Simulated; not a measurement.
# TmTi3, r2SCAN: a self-consistent calculation at fixed positions

Program: an electronic-structure code (development build), plane waves with its own PAW datasets. The cell is a known structure type with other elements put in, at an estimated volume. It was generated, and needn't be a real material.

## Input

Lengths are in Å, energies in eV and positions fractional. Keys for the starting density, mixing and convergence are left out.

```yaml
crystal:
  lattice:
    - [4.09422551, 0.0, 0.0]
    - [0.0, 4.09422551, 0.0]
    - [0.0, 0.0, 4.09422551]
  atoms:
    - { symbol: Tm, position: [0.0, 0.0, 0.0] }
    - { symbol: Ti, position: [0.0, 0.5, 0.5] }
    - { symbol: Ti, position: [0.5, 0.0, 0.5] }
    - { symbol: Ti, position: [0.5, 0.5, 0.0] }
kpoints:
  mp_grid: { grid: [5, 5, 5], shift: [0.5, 0.5, 0.5] }
magnetization:
  spin_polarized: false
scf:
  occupations: { method: fermi_dirac, width: 0.0309 }
  lower_state_search: standard
hamiltonian:
  pseudopotentials: { kind: paw }
  xc: r2scan
basis:
  ecutwfc: 500
```

## Result

- Free energy: -20433.6339 eV per cell, -5108.4085 eV per atom (its zero depends on the PAW datasets)
- Energy extrapolated to zero smearing: -20433.6176 eV per cell
- Valence electrons: 59
- k-points at the start of the run: 10
- Spin: not polarised

Electrons near each atom are the smooth valence density's integral over a sphere (radii in Å: Tm 1.40, Ti 1.40). The spheres may overlap, only waves up to 11 Å⁻¹ are summed, and the values aren't ionic charges.

| Atom | Electrons |
|---|---|
| Tm 1 | 21.38 |
| Ti 2 | 11.02 |
| Ti 3 | 11.02 |
| Ti 4 | 11.02 |

Long-wave Fourier components of the smooth valence density, as its integral over the cell times exp(-iG·r), in electrons:

| h k l | d, Å | Re | Im |
|---|---|---|---|
| 0 0 1 | 4.094 | 9.38 | 0.00 |
| 0 1 0 | 4.094 | 9.38 | 0.00 |
| 1 0 0 | 4.094 | 9.38 | 0.00 |
| 0 1 1 | 2.895 | 8.39 | 0.00 |
| 0 1 -1 | 2.895 | 8.39 | 0.00 |
| 1 0 1 | 2.895 | 8.39 | 0.00 |
| 1 0 -1 | 2.895 | 8.39 | 0.00 |
| 1 1 0 | 2.895 | 8.39 | 0.00 |
| 1 -1 0 | 2.895 | 8.39 | 0.00 |
| 1 1 1 | 2.364 | 30.8 | 0.00 |
| 1 1 -1 | 2.364 | 30.8 | 0.00 |
| 1 -1 1 | 2.364 | 30.8 | 0.00 |
| 1 -1 -1 | 2.364 | 30.8 | 0.00 |
| 0 0 2 | 2.047 | 26.7 | 0.00 |

This state isn't known to be the ground state.
